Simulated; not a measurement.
# O8C4H4, r2SCAN: a self-consistent calculation at fixed positions

Program: an electronic-structure code (development build), plane waves with its own PAW datasets. The cell is disordered. It was generated, and needn't be a real material.

## Input

Lengths are in Å, energies in eV and positions fractional. Keys for the starting density, mixing and convergence are left out.

```yaml
crystal:
  lattice:
    - [5.47543, -0.594406, 0.190153]
    - [-0.478859, 4.788762, -0.530495]
    - [-0.160268, 0.432488, 6.282208]
  atoms:
    - { symbol: O, position: [0.243502, 0.140993, 0.161811] }
    - { symbol: O, position: [0.365124, 0.002491, 0.81805] }
    - { symbol: O, position: [0.992348, 0.118083, 0.777798] }
    - { symbol: O, position: [0.877192, 0.851944, 0.062666] }
    - { symbol: O, position: [0.656692, 0.780419, 0.682036] }
    - { symbol: O, position: [0.696731, 0.323535, 0.642756] }
    - { symbol: O, position: [0.041159, 0.678965, 0.663779] }
    - { symbol: O, position: [0.883543, 0.403458, 0.152706] }
    - { symbol: C, position: [0.511476, 0.468923, 0.954419] }
    - { symbol: C, position: [0.909639, 0.06635, 0.408175] }
    - { symbol: C, position: [0.598302, 0.640081, 0.321285] }
    - { symbol: C, position: [0.292521, 0.362805, 0.549798] }
    - { symbol: H, position: [0.694731, 0.123958, 0.948913] }
    - { symbol: H, position: [0.283361, 0.761457, 0.063812] }
    - { symbol: H, position: [0.146028, 0.488636, 0.908151] }
    - { symbol: H, position: [0.225922, 0.529767, 0.2555] }
kpoints:
  mp_grid: { grid: [4, 4, 3], shift: [0.0, 0.0, 0.5] }
magnetization:
  spin_polarized: false
scf:
  occupations: { method: methfessel_paxton, width: 0.2803 }
  lower_state_search: "off"
hamiltonian:
  pseudopotentials: { kind: paw }
  xc: r2scan
basis:
  ecutwfc: 500
```

## Result

- Free energy: -5552.2949 eV per cell, -347.0184 eV per atom (its zero depends on the PAW datasets)
- Energy extrapolated to zero smearing: -5552.2923 eV per cell
- Valence electrons: 68
- k-points at the start of the run: 26
- Spin: not polarised

Electrons near each atom are the smooth valence density's integral over a sphere (radii in Å: O 0.95, C 1.06, H 0.66). The spheres may overlap, only waves up to 11 Å⁻¹ are summed, and the values aren't ionic charges.

| Atom | Electrons |
|---|---|
| O 1 | 5.21 |
| O 2 | 5.17 |
| O 3 | 5.17 |
| O 4 | 5.17 |
| O 5 | 5.15 |
| O 6 | 5.17 |
| O 7 | 5.14 |
| O 8 | 5.22 |
| C 9 | 2.80 |
| C 10 | 2.74 |
| C 11 | 2.81 |
| C 12 | 2.78 |
| H 13 | 0.32 |
| H 14 | 0.39 |
| H 15 | 0.35 |
| H 16 | 0.39 |

Long-wave Fourier components of the smooth valence density, as its integral over the cell times exp(-iG·r), in electrons:

| h k l | d, Å | Re | Im |
|---|---|---|---|
| 0 0 1 | 6.294 | 3.88 | 9.94 |
| 1 0 0 | 5.389 | 6.72 | 5.66 |
| 0 1 0 | 4.731 | 2.75 | -2.68 |
| 1 0 -1 | 4.107 | 3.21 | -0.22 |
| 1 0 1 | 4.081 | 0.66 | -5.15 |
| 1 -1 0 | 3.993 | 8.15 | -3.75 |
| 0 1 -1 | 3.856 | 7.58 | -4.82 |
| 0 1 1 | 3.712 | 1.54 | 3.55 |
| 1 -1 1 | 3.416 | 3.14 | -7.62 |
| 1 -1 -1 | 3.329 | 0.84 | 0.64 |
| 1 1 0 | 3.236 | -1.52 | -5.54 |
| 0 0 2 | 3.147 | -9.85 | -14.1 |
| 1 1 -1 | 2.915 | -0.07 | -5.12 |
| 1 1 1 | 2.843 | -4.61 | -0.91 |

This state isn't known to be the ground state.
